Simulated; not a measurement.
# Li2CuO2, PBEsol +U with spin-orbit coupling: a self-consistent calculation at fixed positions

Program: an electronic-structure code (development build), plane waves with its own PAW datasets. The cell is strained, with displaced atoms. It was generated, and needn't be a real material.

## Input

Lengths are in Å, energies in eV and positions fractional. Keys for the starting density, mixing and convergence are left out.

```yaml
crystal:
  lattice:
    - [0.005904, 2.915872, 0.001443]
    - [3.737565, 0.007544, -0.003742]
    - [1.876536, 1.459343, -4.798649]
  atoms:
    - { symbol: Li, position: [0.257242, 0.801663, 0.435217] }
    - { symbol: Li, position: [0.680007, 0.236519, 0.559416] }
    - { symbol: Cu, position: [0.980076, 0.532167, 0.001927] }
    - { symbol: O, position: [0.389822, 0.349472, 0.2651] }
    - { symbol: O, position: [0.657429, 0.594308, 0.69934] }
kpoints:
  mp_grid: { grid: [6, 5, 4], shift: [0.5, 0.5, 0.0] }
magnetization:
  noncollinear: true
  spin_orbit: true
scf:
  occupations: { method: fermi_dirac }
hamiltonian:
  pseudopotentials: { kind: paw_fr }
  xc: pbesol
  hubbard:
    projectors: all-electron-ortho-atomic
    sites: [{ species: Cu, l: d, u_eff: 3.9 }]
    double_counting: amf
basis:
  ecutwfc: 420
```

## Result

- Free energy: -8118.2224 eV per cell, -1623.6445 eV per atom (its zero depends on the PAW datasets)
- Energy extrapolated to zero smearing: -8118.1721 eV per cell
- Valence electrons: 37
- k-points at the start of the run: 60
- Spin: spinor wavefunctions, with every site's spin moment under 0.01 μB

Electrons near each atom are the smooth valence density's integral over a sphere (radii in Å: Li 1.40, Cu 1.40, O 0.95). The spheres may overlap, only waves up to 11 Å⁻¹ are summed, and the values aren't ionic charges.

| Atom | Electrons |
|---|---|
| Li 1 | 3.76 |
| Li 2 | 3.99 |
| Cu 3 | 18.88 |
| O 4 | 5.66 |
| O 5 | 5.63 |

Eigenvalues of the Hubbard occupation matrices (spin and orbital together):

- Cu 3 3d: 0.74 0.74 0.96 0.96 1.00 1.00 1.00 1.00 1.00 1.00

Long-wave Fourier components of the smooth valence density, as its integral over the cell times exp(-iG·r), in electrons:

| h k l | d, Å | Re | Im |
|---|---|---|---|
| 0 0 1 | 4.798 | 10.2 | -0.51 |
| 0 1 1 | 3.485 | -19.2 | 1.64 |
| 0 1 0 | 3.480 | -21.2 | 1.74 |
| 1 0 0 | 2.791 | 7.33 | 2.44 |
| 1 0 1 | 2.789 | 8.28 | 1.65 |
| 0 1 2 | 2.433 | -7.87 | 5.87 |
| 0 1 -1 | 2.428 | -8.28 | 3.11 |
| 0 0 2 | 2.399 | 8.64 | -1.76 |
| 1 1 1 | 2.304 | -8.80 | 1.81 |
| 1 -1 0 | 2.295 | -8.24 | -7.34 |
| 1 0 -1 | 2.156 | 19.4 | 0.48 |
| 1 0 2 | 2.154 | 19.6 | 2.02 |
| 1 1 2 | 2.077 | -11.0 | 0.94 |
| 1 1 0 | 2.076 | -9.19 | 1.14 |

A later search on this cell and these settings reached a state 77 meV per atom lower, so the state above isn't the ground state.
